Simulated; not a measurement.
# Cl2O2Sm2, PBE: a self-consistent calculation at fixed positions

Program: an electronic-structure code (development build), plane waves with its own PAW datasets. The cell is a known structure type with other elements put in, then strained and with its atoms displaced. It was generated, and needn't be a real material.

## Input

Lengths are in Å, energies in eV and positions fractional. Keys for the starting density, mixing and convergence are left out.

```yaml
crystal:
  lattice:
    - [3.81921, 0.009431, 0.008139]
    - [0.009431, 3.818503, 0.015239]
    - [0.016306, 0.030532, 7.619407]
  atoms:
    - { symbol: Cl, position: [0.499903, 0.993564, 0.651894] }
    - { symbol: Cl, position: [0.019752, 0.486865, 0.345926] }
    - { symbol: O, position: [0.993212, 0.995758, 0.992036] }
    - { symbol: O, position: [0.507354, 0.504611, 0.994387] }
    - { symbol: Sm, position: [0.504597, 0.01535, 0.14361] }
    - { symbol: Sm, position: [0.982975, 0.488712, 0.850161] }
kpoints:
  mp_grid: { grid: [5, 5, 3], shift: [0.0, 0.5, 0.0] }
magnetization:
  spin_polarized: true
scf:
  occupations: { method: cold, width: 0.0448 }
hamiltonian:
  pseudopotentials: { kind: paw }
  xc: pbe
basis:
  ecutwfc: 420
```

## Result

- Free energy: -19793.8709 eV per cell, -3298.9785 eV per atom (its zero depends on the PAW datasets)
- Energy extrapolated to zero smearing: -19793.8702 eV per cell
- Valence electrons: 58
- k-points at the start of the run: 38
- Spin: collinear
- Total spin moment of the cell: about 10.0 μB

Electrons near each atom are the smooth valence density's integral over a sphere (radii in Å: Cl 1.28, O 0.95, Sm 1.40). The spheres may overlap, only waves up to 11 Å⁻¹ are summed, and the values aren't ionic charges. The spin moments are the program's own, from other spheres that don't overlap.

| Atom | Electrons | Spin moment, μB |
|---|---|---|
| Cl 1 | 6.22 | -0.04 |
| Cl 2 | 6.21 | -0.03 |
| O 3 | 5.79 | -0.12 |
| O 4 | 5.80 | -0.12 |
| Sm 5 | 13.88 | 4.91 |
| Sm 6 | 13.94 | 4.83 |

Long-wave Fourier components of the smooth valence density, as its integral over the cell times exp(-iG·r), in electrons:

| h k l | d, Å | Re | Im |
|---|---|---|---|
| 0 0 1 | 7.619 | 21.4 | 0.79 |
| 1 0 0 | 3.819 | -0.10 | 1.30 |
| 0 1 0 | 3.818 | 0.00 | -1.67 |
| 0 0 2 | 3.810 | 1.41 | 0.61 |
| 0 1 1 | 3.425 | -0.39 | -9.10 |
| 1 0 1 | 3.420 | -1.34 | 10.1 |
| 1 0 -1 | 3.408 | 0.80 | -7.10 |
| 0 1 -1 | 3.403 | 0.85 | 7.82 |
| 0 1 2 | 2.708 | 0.79 | -19.9 |
| 1 1 0 | 2.707 | -12.9 | -0.42 |
| 1 0 2 | 2.703 | -0.91 | 21.0 |
| 1 -1 0 | 2.694 | -12.9 | -0.08 |
| 1 0 -2 | 2.692 | -0.40 | -20.4 |
| 0 1 -2 | 2.686 | 0.54 | 20.9 |

This state isn't known to be the ground state. An open f shell has many self-consistent states, and a run often ends in a higher one.
